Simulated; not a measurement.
# Au2YbSi2, revPBE: a self-consistent calculation at fixed positions

Program: an electronic-structure code (development build), plane waves with its own PAW datasets. The cell is a known structure type with other elements put in, at an estimated volume. It was generated, and needn't be a real material.

## Input

Lengths are in Å, energies in eV and positions fractional. Keys for the starting density, mixing and convergence are left out.

```yaml
crystal:
  lattice:
    - [0.0, 4.236391, 0.0]
    - [4.236391, 0.0, 0.0]
    - [2.118195, 2.118195, -4.920716]
  atoms:
    - { symbol: Au, position: [0.75, 0.25, 0.5] }
    - { symbol: Au, position: [0.25, 0.75, 0.5] }
    - { symbol: Yb, position: [0.0, 0.0, 0.0] }
    - { symbol: Si, position: [0.39, 0.39, 0.22] }
    - { symbol: Si, position: [0.61, 0.61, 0.78] }
kpoints:
  mp_grid: { grid: [5, 5, 4], shift: [0.0, 0.0, 0.5] }
magnetization:
  spin_polarized: false
scf:
  occupations: { method: fermi_dirac }
  lower_state_search: "off"
hamiltonian:
  pseudopotentials: { kind: paw }
  xc: revpbe
basis:
  ecutwfc: 420
```

## Result

- Free energy: -41400.7414 eV per cell, -8280.1483 eV per atom (its zero depends on the PAW datasets)
- Energy extrapolated to zero smearing: -41400.6780 eV per cell
- Valence electrons: 70
- k-points at the start of the run: 30
- Spin: not polarised

Electrons near each atom are the smooth valence density's integral over a sphere (radii in Å: Au 1.40, Yb 1.40, Si 1.40). The spheres may overlap, only waves up to 11 Å⁻¹ are summed, and the values aren't ionic charges.

| Atom | Electrons |
|---|---|
| Au 1 | 18.10 |
| Au 2 | 18.10 |
| Yb 3 | 22.03 |
| Si 4 | 3.78 |
| Si 5 | 3.78 |

Long-wave Fourier components of the smooth valence density, as its integral over the cell times exp(-iG·r), in electrons:

| h k l | d, Å | Re | Im |
|---|---|---|---|
| 0 0 1 | 4.921 | -10.0 | 0.00 |
| 0 1 1 | 3.891 | 15.8 | 0.00 |
| 1 0 1 | 3.891 | 15.8 | 0.00 |
| 0 1 0 | 3.891 | 15.8 | 0.00 |
| 1 0 0 | 3.891 | 15.8 | 0.00 |
| 1 1 1 | 2.996 | -4.85 | 0.00 |
| 1 -1 0 | 2.996 | -4.85 | 0.00 |
| 0 1 2 | 2.594 | 15.4 | 0.00 |
| 0 1 -1 | 2.594 | 15.4 | 0.00 |
| 1 0 2 | 2.594 | 15.4 | 0.00 |
| 1 0 -1 | 2.594 | 15.4 | 0.00 |
| 1 1 2 | 2.559 | 34.9 | 0.00 |
| 1 1 0 | 2.559 | 34.9 | 0.00 |
| 1 -1 1 | 2.559 | 34.9 | 0.00 |

This state isn't known to be the ground state.
